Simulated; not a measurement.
# O7Al2Ta2La, BLYP: a self-consistent calculation at fixed positions

Program: an electronic-structure code (development build), plane waves with its own PAW datasets. The cell is a known structure type with other elements put in, at an estimated volume. It was generated, and needn't be a real material.

## Input

Lengths are in Å, energies in eV and positions fractional. Keys for the starting density, mixing and convergence are left out.

```yaml
crystal:
  lattice:
    - [0.0, 3.996821, 0.0]
    - [3.996821, 0.0, 0.0]
    - [1.99841, 1.99841, -9.719148]
  atoms:
    - { symbol: O, position: [0.288, 0.288, 0.424] }
    - { symbol: O, position: [0.712, 0.712, 0.576] }
    - { symbol: O, position: [0.5, 0.5, 0.0] }
    - { symbol: Al, position: [0.75, 0.25, 0.5] }
    - { symbol: Al, position: [0.25, 0.75, 0.5] }
    - { symbol: O, position: [0.598, 0.098, 0.804] }
    - { symbol: O, position: [0.098, 0.598, 0.804] }
    - { symbol: O, position: [0.402, 0.902, 0.196] }
    - { symbol: O, position: [0.902, 0.402, 0.196] }
    - { symbol: Ta, position: [0.3872, 0.3872, 0.2256] }
    - { symbol: Ta, position: [0.6128, 0.6128, 0.7744] }
    - { symbol: La, position: [0.0, 0.0, 0.0] }
kpoints:
  mp_grid: { grid: [5, 5, 2], shift: [0.0, 0.0, 0.0] }
magnetization:
  spin_polarized: false
scf:
  occupations: { method: gaussian, width: 0.0751 }
  lower_state_search: "off"
hamiltonian:
  pseudopotentials: { kind: paw }
  xc: blyp
basis:
  ecutwfc: 420
```

## Result

- Free energy: -31256.3199 eV per cell, -2604.6933 eV per atom (its zero depends on the PAW datasets)
- Energy extrapolated to zero smearing: -31256.3109 eV per cell
- Valence electrons: 85
- k-points at the start of the run: 18
- Spin: not polarised

Electrons near each atom are the smooth valence density's integral over a sphere (radii in Å: O 0.95, Al 1.40, Ta 1.40, La 1.40). The spheres may overlap, only waves up to 11 Å⁻¹ are summed, and the values aren't ionic charges.

| Atom | Electrons |
|---|---|
| O 1 | 5.82 |
| O 2 | 5.82 |
| O 3 | 5.71 |
| Al 4 | 2.31 |
| Al 5 | 2.31 |
| O 6 | 5.78 |
| O 7 | 5.78 |
| O 8 | 5.78 |
| O 9 | 5.78 |
| Ta 10 | 11.80 |
| Ta 11 | 11.80 |
| La 12 | 8.12 |

Long-wave Fourier components of the smooth valence density, as its integral over the cell times exp(-iG·r), in electrons:

| h k l | d, Å | Re | Im |
|---|---|---|---|
| 0 0 1 | 9.719 | 11.7 | 0.00 |
| 0 0 2 | 4.860 | -13.4 | 0.00 |
| 0 1 0 | 3.915 | -14.4 | 0.00 |
| 0 1 1 | 3.915 | -14.4 | 0.00 |
| 1 0 0 | 3.915 | -14.4 | 0.00 |
| 1 0 1 | 3.915 | -14.4 | 0.00 |
| 0 1 2 | 3.402 | 14.0 | 0.00 |
| 0 1 -1 | 3.402 | 14.0 | 0.00 |
| 1 0 2 | 3.402 | 14.0 | 0.00 |
| 1 0 -1 | 3.402 | 14.0 | 0.00 |
| 0 0 3 | 3.240 | -15.7 | 0.00 |
| 1 1 1 | 2.826 | 10.5 | 0.00 |
| 1 -1 0 | 2.826 | 10.5 | 0.00 |
| 0 1 3 | 2.787 | 2.20 | 0.00 |

This state isn't known to be the ground state.
